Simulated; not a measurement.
# S8B4Ba2, r2SCAN: a self-consistent calculation at fixed positions

Program: an electronic-structure code (development build), plane waves with its own PAW datasets. The cell is strained, with displaced atoms. It was generated, and needn't be a real material.

## Input

Lengths are in Å, energies in eV and positions fractional. Keys for the starting density, mixing and convergence are left out.

```yaml
crystal:
  lattice:
    - [6.793165, 0.196623, -0.120167]
    - [3.164364, -7.688477, -0.152739]
    - [2.306761, -0.002652, -5.818765]
  atoms:
    - { symbol: S, position: [0.265449, 0.012716, 0.763087] }
    - { symbol: S, position: [0.252743, 0.016305, 0.255044] }
    - { symbol: B, position: [0.878857, 0.718302, 0.642537] }
    - { symbol: B, position: [0.606063, 0.258601, 0.110782] }
    - { symbol: B, position: [0.45377, 0.062763, 0.947322] }
    - { symbol: B, position: [0.472756, 0.942279, 0.468625] }
    - { symbol: S, position: [0.436834, 0.262315, 0.957458] }
    - { symbol: S, position: [0.705658, 0.727371, 0.438796] }
    - { symbol: Ba, position: [0.901553, 0.28415, 0.528369] }
    - { symbol: Ba, position: [0.218514, 0.711068, 0.042651] }
    - { symbol: S, position: [0.666589, 0.075191, 0.3353] }
    - { symbol: S, position: [0.777278, 0.922803, 0.823678] }
    - { symbol: S, position: [0.124147, 0.582177, 0.607086] }
    - { symbol: S, position: [0.735541, 0.420342, 0.060376] }
kpoints:
  mp_grid: { grid: [3, 3, 3], shift: [0.5, 0.5, 0.5] }
magnetization:
  spin_polarized: false
scf:
  occupations: { method: fermi_dirac, width: 0.0646 }
  lower_state_search: "off"
hamiltonian:
  pseudopotentials: { kind: paw }
  xc: r2scan
basis:
  ecutwfc: 500
```

## Result

- Free energy: -19814.0524 eV per cell, -1415.2895 eV per atom (its zero depends on the PAW datasets)
- Energy extrapolated to zero smearing: -19814.0524 eV per cell
- Valence electrons: 80
- k-points at the start of the run: 14
- Spin: not polarised

Electrons near each atom are the smooth valence density's integral over a sphere (radii in Å: S 1.32, B 1.15, Ba 1.40). The spheres may overlap, only waves up to 11 Å⁻¹ are summed, and the values aren't ionic charges.

| Atom | Electrons |
|---|---|
| S 1 | 5.55 |
| S 2 | 5.50 |
| B 3 | 3.28 |
| B 4 | 3.31 |
| B 5 | 3.37 |
| B 6 | 3.12 |
| S 7 | 6.03 |
| S 8 | 5.52 |
| Ba 9 | 7.34 |
| Ba 10 | 7.32 |
| S 11 | 5.59 |
| S 12 | 5.49 |
| S 13 | 5.70 |
| S 14 | 5.50 |

Long-wave Fourier components of the smooth valence density, as the integral over the cell of the density times exp(-iG·r), in electrons:

| h k l | d, Å | Re | Im |
|---|---|---|---|
| 0 1 0 | 7.775 | 10.1 | -1.07 |
| 1 0 0 | 5.940 | -2.40 | 2.81 |
| 0 0 1 | 5.776 | 0.90 | 0.84 |
| 1 1 0 | 5.684 | -3.16 | 1.76 |
| 1 0 1 | 5.160 | -7.84 | -2.54 |
| 1 1 1 | 5.060 | 5.90 | 2.79 |
| 0 1 1 | 4.693 | -3.27 | -3.27 |
| 0 1 -1 | 4.582 | 2.39 | -2.11 |
| 1 -1 0 | 4.123 | -12.9 | -8.38 |
| 0 2 0 | 3.888 | -1.50 | -2.64 |
| 1 2 0 | 3.874 | -11.6 | -5.79 |
| 1 -1 1 | 3.803 | -1.43 | -8.40 |
| 1 2 1 | 3.685 | 2.92 | 9.13 |
| 1 0 -1 | 3.556 | -9.62 | -11.0 |

This state isn't known to be the ground state.
